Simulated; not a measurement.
# PrKTe2, a composed functional +U: a self-consistent calculation at fixed positions

Program: an electronic-structure code (development build), plane waves with its own PAW datasets. The cell is strained, with displaced atoms. It was generated, and needn't be a real material.

## Input

Lengths are in Å, energies in eV and positions fractional. Keys for the starting density, mixing and convergence are left out.

```yaml
crystal:
  lattice:
    - [4.489935, 0.118505, 0.063586]
    - [-2.142339, 3.867663, -0.04494]
    - [0.044065, -2.644796, 7.819117]
  atoms:
    - { symbol: Pr, position: [0.961918, 0.023965, 0.988195] }
    - { symbol: K, position: [0.573683, 0.121603, 0.498459] }
    - { symbol: Te, position: [0.278815, 0.51246, 0.776371] }
    - { symbol: Te, position: [0.790782, 0.461738, 0.206827] }
kpoints:
  mp_grid: { grid: [5, 5, 3], shift: [0.0, 0.5, 0.0] }
magnetization:
  spin_polarized: false
scf:
  occupations: { method: fermi_dirac, width: 0.0772 }
hamiltonian:
  pseudopotentials: { kind: paw }
  xc: { exchange: { b88: 0.26, slater: 0.74 }, correlation: pbesol }
  hubbard:
    projectors: all-electron-ortho-atomic
    sites: [{ species: Te, l: p, u_eff: 6.64 }]
basis:
  ecutwfc: 420
```

## Result

- Free energy: -21937.8831 eV per cell, -5484.4708 eV per atom (its zero depends on the PAW datasets)
- Energy extrapolated to zero smearing: -21937.6787 eV per cell
- Valence electrons: 54
- k-points at the start of the run: 38
- Spin: not polarised

Electrons near each atom are the smooth valence density's integral over a sphere (radii in Å: Pr 1.40, K 1.40, Te 1.40). The spheres may overlap, only waves up to 11 Å⁻¹ are summed, and the values aren't ionic charges.

| Atom | Electrons |
|---|---|
| Pr 1 | 10.37 |
| K 2 | 7.86 |
| Te 3 | 14.39 |
| Te 4 | 14.44 |

Eigenvalues of the Hubbard occupation matrices (for one spin):

- Te 3 5p: 0.80 0.81 0.83
- Te 4 5p: 0.78 0.79 0.83

Long-wave Fourier components of the smooth valence density, as its integral over the cell times exp(-iG·r), in electrons:

| h k l | d, Å | Re | Im |
|---|---|---|---|
| 0 0 1 | 7.808 | 9.39 | 1.08 |
| 1 0 0 | 3.942 | 2.65 | 4.37 |
| 0 0 2 | 3.904 | -7.34 | -0.99 |
| 0 1 -1 | 3.874 | 1.48 | 2.58 |
| 1 0 -1 | 3.748 | -8.63 | 4.34 |
| 1 -1 0 | 3.741 | -3.34 | 2.32 |
| 0 1 0 | 3.711 | -10.7 | -7.00 |
| 1 -1 1 | 3.651 | -9.63 | 10.4 |
| 1 0 1 | 3.328 | 31.1 | -3.81 |
| 0 1 -2 | 3.271 | 29.4 | -6.13 |
| 1 -1 -1 | 3.152 | 27.5 | -2.90 |
| 1 0 -2 | 3.003 | -7.12 | 5.66 |
| 1 -1 2 | 2.997 | -4.41 | 2.22 |
| 0 1 1 | 2.996 | -5.07 | 2.06 |

This state isn't known to be the ground state.
